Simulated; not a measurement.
# Au3Ga3La3, r2SCAN +U: a self-consistent calculation at fixed positions

Program: an electronic-structure code (development build), plane waves with its own PAW datasets. The cell is a known structure type with other elements put in, then strained and with its atoms displaced. It was generated, and needn't be a real material.

## Input

Lengths are in Å, energies in eV and positions fractional. Keys for the starting density, mixing and convergence are left out.

```yaml
crystal:
  lattice:
    - [7.563424, 0.069162, -0.043725]
    - [-3.721816, 6.142558, 0.081262]
    - [-0.024418, 0.038302, 4.211605]
  atoms:
    - { symbol: Au, position: [0.028805, 0.009906, 0.504408] }
    - { symbol: Ga, position: [0.231156, 0.957274, 0.035712] }
    - { symbol: Ga, position: [0.73992, 0.748994, 0.022921] }
    - { symbol: Ga, position: [0.007154, 0.266692, 0.965039] }
    - { symbol: Au, position: [0.331774, 0.643588, 0.98825] }
    - { symbol: Au, position: [0.647706, 0.314325, 0.061212] }
    - { symbol: La, position: [0.598121, 0.006969, 0.466918] }
    - { symbol: La, position: [0.436498, 0.457519, 0.432916] }
    - { symbol: La, position: [0.031791, 0.596951, 0.468896] }
kpoints:
  mp_grid: { grid: [3, 3, 4], shift: [0.5, 0.5, 0.5] }
magnetization:
  spin_polarized: false
scf:
  occupations: { method: fermi_dirac }
  lower_state_search: "off"
hamiltonian:
  pseudopotentials: { kind: paw }
  xc: r2scan
  hubbard:
    projectors: all-electron-ortho-atomic
    sites: [{ species: Ga, l: d, u_eff: 4.79 }]
basis:
  ecutwfc: 500
```

## Result

- Free energy: -69660.0162 eV per cell, -7740.0018 eV per atom (its zero depends on the PAW datasets)
- Energy extrapolated to zero smearing: -69659.9550 eV per cell
- Valence electrons: 129
- k-points at the start of the run: 18
- Spin: not polarised

Electrons near each atom are the smooth valence density's integral over a sphere (radii in Å: Au 1.40, Ga 1.40, La 1.40). The spheres may overlap, only waves up to 11 Å⁻¹ are summed, and the values aren't ionic charges.

| Atom | Electrons |
|---|---|
| Au 1 | 17.91 |
| Ga 2 | 12.09 |
| Ga 3 | 12.08 |
| Ga 4 | 12.07 |
| Au 5 | 18.24 |
| Au 6 | 18.07 |
| La 7 | 8.35 |
| La 8 | 8.43 |
| La 9 | 8.34 |

Eigenvalues of the Hubbard occupation matrices (for one spin):

- Ga 2 3d: 1.00 1.00 1.00 1.00 1.00
- Ga 3 3d: 1.00 1.00 1.00 1.00 1.00
- Ga 4 3d: 1.00 1.00 1.00 1.00 1.00

Long-wave Fourier components of the smooth valence density, as its integral over the cell times exp(-iG·r), in electrons:

| h k l | d, Å | Re | Im |
|---|---|---|---|
| 1 0 0 | 6.505 | 4.20 | -4.80 |
| 1 -1 0 | 6.395 | 4.79 | 2.10 |
| 0 1 0 | 6.176 | 3.22 | 2.07 |
| 0 0 1 | 4.211 | 26.8 | -10.8 |
| 2 -1 0 | 3.781 | 21.0 | 7.28 |
| 1 1 0 | 3.645 | 28.4 | -7.43 |
| 1 -2 0 | 3.587 | 19.3 | -19.1 |
| 1 -1 -1 | 3.549 | -3.57 | 1.46 |
| 1 0 -1 | 3.535 | -17.4 | -6.33 |
| 1 0 1 | 3.534 | -9.61 | 7.17 |
| 0 1 1 | 3.510 | -15.7 | 2.41 |
| 1 -1 1 | 3.485 | -21.5 | 3.51 |
| 0 1 -1 | 3.449 | -13.2 | 0.08 |
| 2 0 0 | 3.252 | 1.38 | -12.9 |

This state isn't known to be the ground state.
